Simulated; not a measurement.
# Tb2O4, r2SCAN: a self-consistent calculation at fixed positions

Program: an electronic-structure code (development build), plane waves with its own PAW datasets. The cell is a known structure type with other elements put in, at an estimated volume. It was generated, and needn't be a real material.

## Input

Lengths are in Å, energies in eV and positions fractional. Keys for the starting density, mixing and convergence are left out.

```yaml
crystal:
  lattice:
    - [2.52562574, 2.52562574, 0.0]
    - [-2.52562574, 2.52562574, 0.0]
    - [0.0, 0.0, 5.05125148]
  atoms:
    - { symbol: Tb, position: [0.0, 0.0, 0.0], spin: 7.0 }
    - { symbol: Tb, position: [0.5, 0.5, 0.5], spin: -7.0 }
    - { symbol: O, position: [0.5, 0.0, 0.25] }
    - { symbol: O, position: [0.0, 0.5, 0.75] }
    - { symbol: O, position: [0.5, 0.0, 0.75] }
    - { symbol: O, position: [0.0, 0.5, 0.25] }
kpoints:
  mp_grid: { grid: [5, 5, 4], shift: [0.0, 0.0, 0.5] }
magnetization:
  spin_polarized: true
scf:
  occupations: { method: fermi_dirac }
hamiltonian:
  pseudopotentials: { kind: paw }
  xc: r2scan
basis:
  ecutwfc: 500
```

## Result

- Free energy: -22197.2992 eV per cell, -3699.5499 eV per atom (its zero depends on the PAW datasets)
- Energy extrapolated to zero smearing: -22197.2979 eV per cell
- Valence electrons: 62
- k-points at the start of the run: 12
- Spin: collinear
- Total spin moment of the cell: about 0.0 μB

Electrons near each atom are the smooth valence density's integral over a sphere (radii in Å: Tb 1.40, O 0.95). The spheres may overlap, only waves up to 11 Å⁻¹ are summed, and the values aren't ionic charges. The spin moments are the program's own, from other spheres that don't overlap.

| Atom | Electrons | Spin moment, μB |
|---|---|---|
| Tb 1 | 17.16 | 6.42 |
| Tb 2 | 17.16 | -6.42 |
| O 3 | 5.85 | 0.00 |
| O 4 | 5.85 | 0.00 |
| O 5 | 5.85 | 0.00 |
| O 6 | 5.85 | 0.00 |

Long-wave Fourier components of the smooth valence density, as its integral over the cell times exp(-iG·r), in electrons:

| h k l | d, Å | Re | Im |
|---|---|---|---|
| 0 1 1 | 2.916 | 22.3 | 0.00 |
| 0 1 -1 | 2.916 | 22.3 | 0.00 |
| 1 0 1 | 2.916 | 22.3 | 0.00 |
| 1 0 -1 | 2.916 | 22.3 | 0.00 |
| 0 0 2 | 2.526 | 3.45 | 0.00 |
| 1 1 0 | 2.526 | 3.46 | 0.00 |
| 1 -1 0 | 2.526 | 3.46 | 0.00 |
| 0 2 0 | 1.786 | 22.9 | 0.00 |
| 1 1 2 | 1.786 | 22.9 | 0.00 |
| 1 1 -2 | 1.786 | 22.9 | 0.00 |
| 1 -1 2 | 1.786 | 22.9 | 0.00 |
| 1 -1 -2 | 1.786 | 22.9 | 0.00 |
| 2 0 0 | 1.786 | 22.9 | 0.00 |
| 0 1 3 | 1.523 | 9.21 | 0.00 |

This state isn't known to be the ground state. An open f shell has many self-consistent states, and a run often ends in a higher one.
